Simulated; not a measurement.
# Pb2F2Y2, r2SCAN: a self-consistent calculation at fixed positions

Program: an electronic-structure code (development build), plane waves with its own PAW datasets. The cell is a known structure type with other elements put in, at an estimated volume. It was generated, and needn't be a real material.

## Input

Lengths are in Å, energies in eV and positions fractional. Keys for the starting density, mixing and convergence are left out.

```yaml
crystal:
  lattice:
    - [4.168531, 0.0, 0.0]
    - [0.0, 4.168531, 0.0]
    - [0.0, 0.0, 7.349191]
  atoms:
    - { symbol: Pb, position: [0.25, 0.25, 0.2058] }
    - { symbol: Pb, position: [0.75, 0.75, 0.7942] }
    - { symbol: F, position: [0.25, 0.75, 0.0] }
    - { symbol: F, position: [0.75, 0.25, 0.0] }
    - { symbol: "Y", position: [0.25, 0.25, 0.6497] }
    - { symbol: "Y", position: [0.75, 0.75, 0.3503] }
kpoints:
  mp_grid: { grid: [4, 4, 3], shift: [0.5, 0.5, 0.0] }
magnetization:
  spin_polarized: false
scf:
  occupations: { method: cold, width: 0.0446 }
  lower_state_search: "off"
hamiltonian:
  pseudopotentials: { kind: paw }
  xc: r2scan
basis:
  ecutwfc: 500
```

## Result

- Free energy: -33180.3391 eV per cell, -5530.0565 eV per atom (its zero depends on the PAW datasets)
- Energy extrapolated to zero smearing: -33180.3387 eV per cell
- Valence electrons: 64
- k-points at the start of the run: 6
- Spin: not polarised

Electrons near each atom are the smooth valence density's integral over a sphere (radii in Å: Pb 1.40, F 0.96, Y 1.40). The spheres may overlap, only waves up to 11 Å⁻¹ are summed, and the values aren't ionic charges.

| Atom | Electrons |
|---|---|
| Pb 1 | 12.08 |
| Pb 2 | 12.08 |
| F 3 | 6.68 |
| F 4 | 6.68 |
| Y 5 | 8.85 |
| Y 6 | 8.85 |

Long-wave Fourier components of the smooth valence density, as its integral over the cell times exp(-iG·r), in electrons:

| h k l | d, Å | Re | Im |
|---|---|---|---|
| 0 0 1 | 7.349 | 9.00 | 0.00 |
| 0 0 2 | 3.675 | -7.27 | 0.00 |
| 0 1 1 | 3.626 | -7.01 | 0.00 |
| 0 1 -1 | 3.626 | 7.01 | 0.00 |
| 1 0 1 | 3.626 | -7.01 | 0.00 |
| 1 0 -1 | 3.626 | 7.01 | 0.00 |
| 1 1 0 | 2.948 | -13.6 | 0.00 |
| 1 -1 0 | 2.948 | 13.6 | 0.00 |
| 0 1 2 | 2.756 | -16.2 | 0.00 |
| 0 1 -2 | 2.756 | 16.2 | 0.00 |
| 1 0 2 | 2.756 | -16.2 | 0.00 |
| 1 0 -2 | 2.756 | 16.2 | 0.00 |
| 1 1 1 | 2.736 | 12.2 | 0.00 |
| 1 1 -1 | 2.736 | 12.2 | 0.00 |

This state isn't known to be the ground state.
